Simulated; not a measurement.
# Ca3Li3Ba3, PBE: a self-consistent calculation at fixed positions

Program: an electronic-structure code (development build), plane waves with its own PAW datasets. The cell is a known structure type with other elements put in, at an estimated volume. It was generated, and needn't be a real material.

## Input

Lengths are in Å, energies in eV and positions fractional. Keys for the starting density, mixing and convergence are left out.

```yaml
crystal:
  lattice:
    - [2.531874, 4.385331, 0.0]
    - [-2.531874, 4.385331, 0.0]
    - [0.0, 0.0, 11.281287]
  atoms:
    - { symbol: Ca, position: [0.0, 0.0, 0.3342] }
    - { symbol: Ca, position: [0.0, 0.0, 0.6658] }
    - { symbol: Ca, position: [0.0, 0.0, 0.0] }
    - { symbol: Li, position: [0.6667, 0.6666, 0.208] }
    - { symbol: Li, position: [0.6666, 0.6667, 0.792] }
    - { symbol: Li, position: [0.3333, 0.3334, 0.5] }
    - { symbol: Ba, position: [0.3333, 0.3334, 0.1533] }
    - { symbol: Ba, position: [0.3334, 0.3333, 0.8467] }
    - { symbol: Ba, position: [0.6667, 0.6666, 0.5] }
kpoints:
  mp_grid: { grid: [4, 4, 2], shift: [0.0, 0.0, 0.0] }
magnetization:
  spin_polarized: false
scf:
  occupations: { method: fermi_dirac, width: 0.0285 }
  lower_state_search: "off"
hamiltonian:
  pseudopotentials: { kind: paw }
  xc: pbe
basis:
  ecutwfc: 420
```

## Result

- Free energy: -23908.7694 eV per cell, -2656.5299 eV per atom (its zero depends on the PAW datasets)
- Energy extrapolated to zero smearing: -23908.7570 eV per cell
- Valence electrons: 69
- k-points at the start of the run: 20
- Spin: not polarised

Electrons near each atom are the smooth valence density's integral over a sphere (radii in Å: Ca 1.40, Li 1.40, Ba 1.40). The spheres may overlap, only waves up to 11 Å⁻¹ are summed, and the values aren't ionic charges.

| Atom | Electrons |
|---|---|
| Ca 1 | 8.51 |
| Ca 2 | 8.51 |
| Ca 3 | 8.52 |
| Li 4 | 2.75 |
| Li 5 | 2.75 |
| Li 6 | 2.74 |
| Ba 7 | 7.52 |
| Ba 8 | 7.52 |
| Ba 9 | 7.51 |

Long-wave Fourier components of the smooth valence density, as its integral over the cell times exp(-iG·r), in electrons:

| h k l | d, Å | Re | Im |
|---|---|---|---|
| 0 0 1 | 11.281 | -0.19 | 0.00 |
| 0 0 2 | 5.641 | 0.40 | 0.00 |
| 0 1 0 | 4.385 | 9.65 | -2.93 |
| 1 0 0 | 4.385 | 9.66 | -2.93 |
| 1 1 0 | 4.385 | 9.66 | 2.93 |
| 0 1 1 | 4.087 | 0.07 | -6.85 |
| 0 1 -1 | 4.087 | 0.07 | -6.85 |
| 1 0 1 | 4.087 | 0.07 | -6.85 |
| 1 0 -1 | 4.087 | 0.07 | -6.85 |
| 1 1 1 | 4.087 | 0.07 | 6.85 |
| 1 1 -1 | 4.087 | 0.07 | 6.85 |
| 0 0 3 | 3.760 | 0.55 | 0.00 |
| 0 1 2 | 3.462 | 0.18 | 1.62 |
| 0 1 -2 | 3.462 | 0.18 | 1.62 |

This state isn't known to be the ground state.
